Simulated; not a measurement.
# Ru3LuB2, r2SCAN: a self-consistent calculation at fixed positions

Program: an electronic-structure code (development build), plane waves with its own PAW datasets. The cell matches entry 4331427 of the Crystallography Open Database, at 0.988 times its volume per atom.

## Input

Lengths are in Å, energies in eV and positions fractional. Keys for the starting density, mixing and convergence are left out.

```yaml
crystal:
  lattice:
    - [2.708153, 4.690657, 0.0]
    - [-2.708153, 4.690657, 0.0]
    - [0.0, 0.0, 3.003416]
  atoms:
    - { symbol: Ru, position: [0.5, 0.5, 0.5] }
    - { symbol: Ru, position: [0.5, 0.0, 0.5] }
    - { symbol: Ru, position: [0.0, 0.5, 0.5] }
    - { symbol: Lu, position: [0.0, 0.0, 0.0] }
    - { symbol: B, position: [0.3333, 0.3334, 0.0] }
    - { symbol: B, position: [0.6666, 0.6667, 0.0] }
kpoints:
  mp_grid: { grid: [4, 4, 6], shift: [0.0, 0.0, 0.0] }
magnetization:
  spin_polarized: false
scf:
  occupations: { method: fermi_dirac }
  lower_state_search: "off"
hamiltonian:
  pseudopotentials: { kind: paw }
  xc: r2scan
basis:
  ecutwfc: 500
```

## Result

- Free energy: -32732.0356 eV per cell, -5455.3393 eV per atom (its zero depends on the PAW datasets)
- Energy extrapolated to zero smearing: -32731.9703 eV per cell
- Valence electrons: 79
- k-points at the start of the run: 28
- Spin: not polarised

Electrons near each atom are the smooth valence density's integral over a sphere (radii in Å: Ru 1.40, Lu 1.40, B 1.15). The spheres may overlap, only waves up to 11 Å⁻¹ are summed, and the values aren't ionic charges.

| Atom | Electrons |
|---|---|
| Ru 1 | 15.63 |
| Ru 2 | 15.63 |
| Ru 3 | 15.63 |
| Lu 4 | 22.96 |
| B 5 | 3.24 |
| B 6 | 3.24 |

Long-wave Fourier components of the smooth valence density, as its integral over the cell times exp(-iG·r), in electrons:

| h k l | d, Å | Re | Im |
|---|---|---|---|
| 0 1 0 | 4.691 | 5.90 | 0.00 |
| 1 0 0 | 4.691 | 5.90 | 0.00 |
| 1 1 0 | 4.691 | 5.90 | 0.00 |
| 0 0 1 | 3.003 | -9.07 | 0.00 |
| 1 -1 0 | 2.708 | 9.51 | 0.00 |
| 1 2 0 | 2.708 | 9.51 | 0.00 |
| 2 1 0 | 2.708 | 9.51 | 0.00 |
| 0 1 1 | 2.529 | 22.4 | 0.00 |
| 0 1 -1 | 2.529 | 22.4 | 0.00 |
| 1 0 1 | 2.529 | 22.4 | 0.00 |
| 1 0 -1 | 2.529 | 22.4 | 0.00 |
| 1 1 1 | 2.529 | 22.4 | 0.00 |
| 1 1 -1 | 2.529 | 22.4 | 0.00 |
| 0 2 0 | 2.345 | 35.6 | 0.00 |

This state isn't known to be the ground state.
